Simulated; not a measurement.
# CuS2Fe2O2, PBE: a self-consistent calculation at fixed positions

Program: an electronic-structure code (development build), plane waves with its own PAW datasets. The cell is a crystal's, with a point defect. It was generated, and needn't be a real material.

## Input

Lengths are in Å, energies in eV and positions fractional. Keys for the starting density, mixing and convergence are left out.

```yaml
crystal:
  lattice:
    - [3.835316, -0.085588, 0.102315]
    - [-0.085588, 4.078142, 0.024267]
    - [0.231434, 0.054891, 8.667665]
  atoms:
    - { symbol: Cu, position: [0.805511, 0.203687, 0.487686] }
    - { symbol: S, position: [0.241712, 0.257377, 0.347346] }
    - { symbol: S, position: [0.728551, 0.714015, 0.66172] }
    - { symbol: Fe, position: [0.240321, 0.724458, 0.002335] }
    - { symbol: Fe, position: [0.710882, 0.223347, 0.996456] }
    - { symbol: O, position: [0.142739, 0.254657, 0.937484] }
    - { symbol: O, position: [0.813553, 0.764427, 0.075149] }
kpoints:
  mp_grid: { grid: [5, 5, 2], shift: [0.5, 0.5, 0.0] }
magnetization:
  spin_polarized: false
scf:
  occupations: { method: fermi_dirac }
  lower_state_search: "off"
hamiltonian:
  pseudopotentials: { kind: paw }
  xc: pbe
total_charge: -1
basis:
  ecutwfc: 420
```

## Result

- Free energy: -18512.6433 eV per cell, -2644.6633 eV per atom (its zero depends on the PAW datasets)
- Energy extrapolated to zero smearing: -18512.4008 eV per cell
- Valence electrons: 76
- k-points at the start of the run: 26
- Spin: not polarised

Electrons near each atom are the smooth valence density's integral over a sphere (radii in Å: Cu 1.40, S 1.32, Fe 1.40, O 0.95). The spheres may overlap, only waves up to 11 Å⁻¹ are summed, and the values aren't ionic charges.

| Atom | Electrons |
|---|---|
| Cu 1 | 18.65 |
| S 2 | 5.37 |
| S 3 | 5.09 |
| Fe 4 | 16.01 |
| Fe 5 | 16.10 |
| O 6 | 5.67 |
| O 7 | 5.62 |

Long-wave Fourier components of the smooth valence density, as its integral over the cell times exp(-iG·r), in electrons:

| h k l | d, Å | Re | Im |
|---|---|---|---|
| 0 0 1 | 8.658 | 16.6 | -1.54 |
| 0 0 2 | 4.329 | 46.2 | 2.39 |
| 0 1 0 | 4.075 | 4.01 | -15.5 |
| 1 0 0 | 3.829 | 7.91 | 15.1 |
| 0 1 1 | 3.707 | -5.96 | 14.0 |
| 0 1 -1 | 3.667 | -1.31 | 16.0 |
| 1 0 1 | 3.573 | -4.33 | -14.9 |
| 1 0 -1 | 3.434 | -1.76 | -13.3 |
| 0 1 2 | 2.988 | 18.9 | -13.7 |
| 1 0 2 | 2.947 | 13.2 | 14.3 |
| 0 1 -2 | 2.947 | -9.53 | -15.2 |
| 0 0 3 | 2.886 | 15.3 | -3.76 |
| 1 -1 0 | 2.853 | -21.4 | 10.3 |
| 1 0 -2 | 2.794 | -1.07 | 10.9 |

This state isn't known to be the ground state.
